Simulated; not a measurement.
# B3Pt9Li3, PBE: a self-consistent calculation at fixed positions

Program: an electronic-structure code (development build), plane waves with its own PAW datasets. The cell is disordered. It was generated, and needn't be a real material.

## Input

Lengths are in Å, energies in eV and positions fractional. Keys for the starting density, mixing and convergence are left out.

```yaml
crystal:
  lattice:
    - [5.570976, -0.145555, 0.959076]
    - [-0.232579, 5.778005, -0.721218]
    - [-0.329834, 0.052689, 6.462992]
  atoms:
    - { symbol: B, position: [0.645758, 0.522893, 0.240082] }
    - { symbol: B, position: [0.566567, 0.255025, 0.667336] }
    - { symbol: B, position: [0.582575, 0.236061, 0.960443] }
    - { symbol: Pt, position: [0.923477, 0.646475, 0.833108] }
    - { symbol: Pt, position: [0.830233, 0.129604, 0.399584] }
    - { symbol: Pt, position: [0.643755, 0.864221, 0.112428] }
    - { symbol: Pt, position: [0.323777, 0.944702, 0.574038] }
    - { symbol: Pt, position: [0.159604, 0.343675, 0.601999] }
    - { symbol: Pt, position: [0.231268, 0.003173, 0.972811] }
    - { symbol: Li, position: [0.422537, 0.202525, 0.28302] }
    - { symbol: Li, position: [0.688907, 0.720297, 0.543542] }
    - { symbol: Li, position: [0.863676, 0.048944, 0.764465] }
    - { symbol: Pt, position: [0.179133, 0.616434, 0.313761] }
    - { symbol: Pt, position: [0.949732, 0.330658, 0.069541] }
    - { symbol: Pt, position: [0.403175, 0.609723, 0.852456] }
kpoints:
  mp_grid: { grid: [3, 3, 3], shift: [0.0, 0.5, 0.5] }
magnetization:
  spin_polarized: false
scf:
  occupations: { method: fermi_dirac, width: 0.1088 }
  lower_state_search: "off"
hamiltonian:
  pseudopotentials: { kind: paw }
  xc: pbe
basis:
  ecutwfc: 420
```

## Result

- Free energy: -113785.1259 eV per cell, -7585.6751 eV per atom (its zero depends on the PAW datasets)
- Energy extrapolated to zero smearing: -113784.9329 eV per cell
- Valence electrons: 180
- k-points at the start of the run: 14
- Spin: not polarised

Electrons near each atom are the smooth valence density's integral over a sphere (radii in Å: B 1.15, Pt 1.40, Li 1.40). The spheres may overlap, only waves up to 11 Å⁻¹ are summed, and the values aren't ionic charges.

| Atom | Electrons |
|---|---|
| B 1 | 2.45 |
| B 2 | 2.64 |
| B 3 | 2.63 |
| Pt 4 | 17.12 |
| Pt 5 | 17.11 |
| Pt 6 | 17.15 |
| Pt 7 | 17.11 |
| Pt 8 | 17.23 |
| Pt 9 | 17.11 |
| Li 10 | 3.56 |
| Li 11 | 3.18 |
| Li 12 | 3.58 |
| Pt 13 | 16.91 |
| Pt 14 | 17.26 |
| Pt 15 | 17.09 |

Long-wave Fourier components of the smooth valence density, as its integral over the cell times exp(-iG·r), in electrons:

| h k l | d, Å | Re | Im |
|---|---|---|---|
| 0 0 1 | 6.391 | 12.1 | 5.83 |
| 0 1 0 | 5.774 | 2.42 | 6.37 |
| 1 0 0 | 5.599 | 16.3 | -20.2 |
| 0 1 -1 | 4.526 | 2.43 | 23.0 |
| 1 0 1 | 4.463 | 16.4 | 8.25 |
| 1 -1 0 | 4.176 | -22.4 | 25.8 |
| 0 1 1 | 4.078 | -11.5 | 6.15 |
| 1 0 -1 | 3.998 | -18.0 | 14.5 |
| 1 1 0 | 3.880 | -10.4 | -14.4 |
| 1 -1 1 | 3.779 | 25.8 | 7.00 |
| 1 1 1 | 3.326 | 3.44 | -20.7 |
| 1 1 -1 | 3.307 | -14.6 | -8.87 |
| 1 -1 -1 | 3.268 | -13.3 | -20.5 |
| 0 0 2 | 3.195 | 13.6 | 3.11 |

This state isn't known to be the ground state.
